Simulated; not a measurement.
# Pt2In4, a composed functional: a self-consistent calculation at fixed positions

Program: an electronic-structure code (development build), plane waves with its own PAW datasets. The cell is a known structure type with other elements put in, at an estimated volume. It was generated, and needn't be a real material.

## Input

Lengths are in Å, energies in eV and positions fractional. Keys for the starting density, mixing and convergence are left out.

```yaml
crystal:
  lattice:
    - [6.819081, 0.0, 0.0]
    - [0.0, 6.35912, 0.0]
    - [0.0, 0.0, 3.206519]
  atoms:
    - { symbol: Pt, position: [0.0, 0.0, 0.0] }
    - { symbol: Pt, position: [0.5, 0.5, 0.5] }
    - { symbol: In, position: [0.625, 0.17, 0.0] }
    - { symbol: In, position: [0.375, 0.83, 0.0] }
    - { symbol: In, position: [0.125, 0.33, 0.5] }
    - { symbol: In, position: [0.875, 0.67, 0.5] }
kpoints:
  mp_grid: { grid: [3, 3, 6], shift: [0.5, 0.5, 0.5] }
magnetization:
  spin_polarized: false
scf:
  occupations: { method: fermi_dirac }
  lower_state_search: "off"
hamiltonian:
  pseudopotentials: { kind: paw }
  xc: { exchange: r2scan, correlation: pbe }
basis:
  ecutwfc: 500
```

## Result

- Free energy: -47517.4470 eV per cell, -7919.5745 eV per atom (its zero depends on the PAW datasets)
- Energy extrapolated to zero smearing: -47517.4288 eV per cell
- Valence electrons: 88
- k-points at the start of the run: 12
- Spin: not polarised

Electrons near each atom are the smooth valence density's integral over a sphere (radii in Å: Pt 1.40, In 1.40). The spheres may overlap, only waves up to 11 Å⁻¹ are summed, and the values aren't ionic charges.

| Atom | Electrons |
|---|---|
| Pt 1 | 17.00 |
| Pt 2 | 17.00 |
| In 3 | 11.47 |
| In 4 | 11.47 |
| In 5 | 11.47 |
| In 6 | 11.47 |

Long-wave Fourier components of the smooth valence density, as its integral over the cell times exp(-iG·r), in electrons:

| h k l | d, Å | Re | Im |
|---|---|---|---|
| 1 1 0 | 4.651 | 15.3 | 0.00 |
| 1 -1 0 | 4.651 | 15.3 | 0.00 |
| 2 0 0 | 3.409 | 24.4 | 0.00 |
| 0 2 0 | 3.180 | 6.14 | 0.00 |
| 2 1 0 | 3.005 | -26.5 | 0.00 |
| 2 -1 0 | 3.005 | 26.5 | 0.00 |
| 1 0 1 | 2.902 | 0.40 | 0.00 |
| 1 0 -1 | 2.902 | 0.40 | 0.00 |
| 1 2 0 | 2.882 | 17.4 | 0.00 |
| 1 -2 0 | 2.882 | -17.4 | 0.00 |
| 0 1 1 | 2.863 | 34.8 | 0.00 |
| 0 1 -1 | 2.863 | 34.8 | 0.00 |
| 1 1 1 | 2.640 | 16.5 | 0.00 |
| 1 1 -1 | 2.640 | 16.5 | 0.00 |

This state isn't known to be the ground state.
